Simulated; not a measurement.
# Bi2Ag2K4, r2SCAN with spin-orbit coupling: a self-consistent calculation at fixed positions

Program: an electronic-structure code (development build), plane waves with its own PAW datasets. The cell is strained, with displaced atoms. It was generated, and needn't be a real material.

## Input

Lengths are in Å, energies in eV and positions fractional. Keys for the starting density, mixing and convergence are left out.

```yaml
crystal:
  lattice:
    - [5.251919, 4.222813, 0.031759]
    - [5.13511, -4.075618, 0.076874]
    - [-0.065118, 0.034078, -6.306562]
  atoms:
    - { symbol: Bi, position: [0.237085, 0.764594, 0.747461] }
    - { symbol: Bi, position: [0.759842, 0.252781, 0.269933] }
    - { symbol: Ag, position: [0.491405, 0.48925, 0.023283] }
    - { symbol: Ag, position: [0.490558, 0.496954, 0.490544] }
    - { symbol: K, position: [0.69871, 0.95379, 0.727879] }
    - { symbol: K, position: [0.320697, 0.018079, 0.238751] }
    - { symbol: K, position: [0.99952, 0.6648, 0.280218] }
    - { symbol: K, position: [0.021304, 0.33252, 0.751349] }
kpoints:
  mp_grid: { grid: [3, 3, 3], shift: [0.0, 0.0, 0.0] }
magnetization:
  noncollinear: true
  spin_orbit: true
scf:
  occupations: { method: fermi_dirac }
hamiltonian:
  pseudopotentials: { kind: paw_fr }
  xc: r2scan
basis:
  ecutwfc: 500
```

## Result

- Free energy: -46118.0170 eV per cell, -5764.7521 eV per atom (its zero depends on the PAW datasets)
- Energy extrapolated to zero smearing: -46118.0162 eV per cell
- Valence electrons: 104
- k-points at the start of the run: 14
- Spin: spinor wavefunctions, with every site's spin moment under 0.01 μB

Electrons near each atom are the smooth valence density's integral over a sphere (radii in Å: Bi 1.40, Ag 1.40, K 1.40). The spheres may overlap, only waves up to 11 Å⁻¹ are summed, and the values aren't ionic charges.

| Atom | Electrons |
|---|---|
| Bi 1 | 13.06 |
| Bi 2 | 13.12 |
| Ag 3 | 18.08 |
| Ag 4 | 18.18 |
| K 5 | 7.84 |
| K 6 | 7.84 |
| K 7 | 7.85 |
| K 8 | 7.84 |

Long-wave Fourier components of the smooth valence density, as the integral over the cell of the density times exp(-iG·r), in electrons:

| h k l | d, Å | Re | Im |
|---|---|---|---|
| 1 0 0 | 6.573 | -23.2 | -2.62 |
| 0 1 0 | 6.393 | -26.3 | -0.28 |
| 0 0 1 | 6.305 | -3.84 | -3.32 |
| 1 1 0 | 5.191 | 41.1 | 2.45 |
| 1 0 -1 | 4.560 | -12.0 | -6.72 |
| 1 0 1 | 4.540 | 9.81 | 1.84 |
| 0 1 -1 | 4.538 | 14.2 | -5.18 |
| 0 1 1 | 4.441 | -13.2 | 3.22 |
| 1 -1 0 | 4.148 | 1.30 | -0.19 |
| 1 1 -1 | 4.050 | -0.32 | 2.45 |
| 1 1 1 | 3.967 | -1.29 | -5.21 |
| 1 -1 1 | 3.483 | -17.3 | -1.42 |
| 1 -1 -1 | 3.447 | 20.4 | -0.52 |
| 2 0 0 | 3.286 | 12.4 | 2.28 |

This state isn't known to be the ground state.
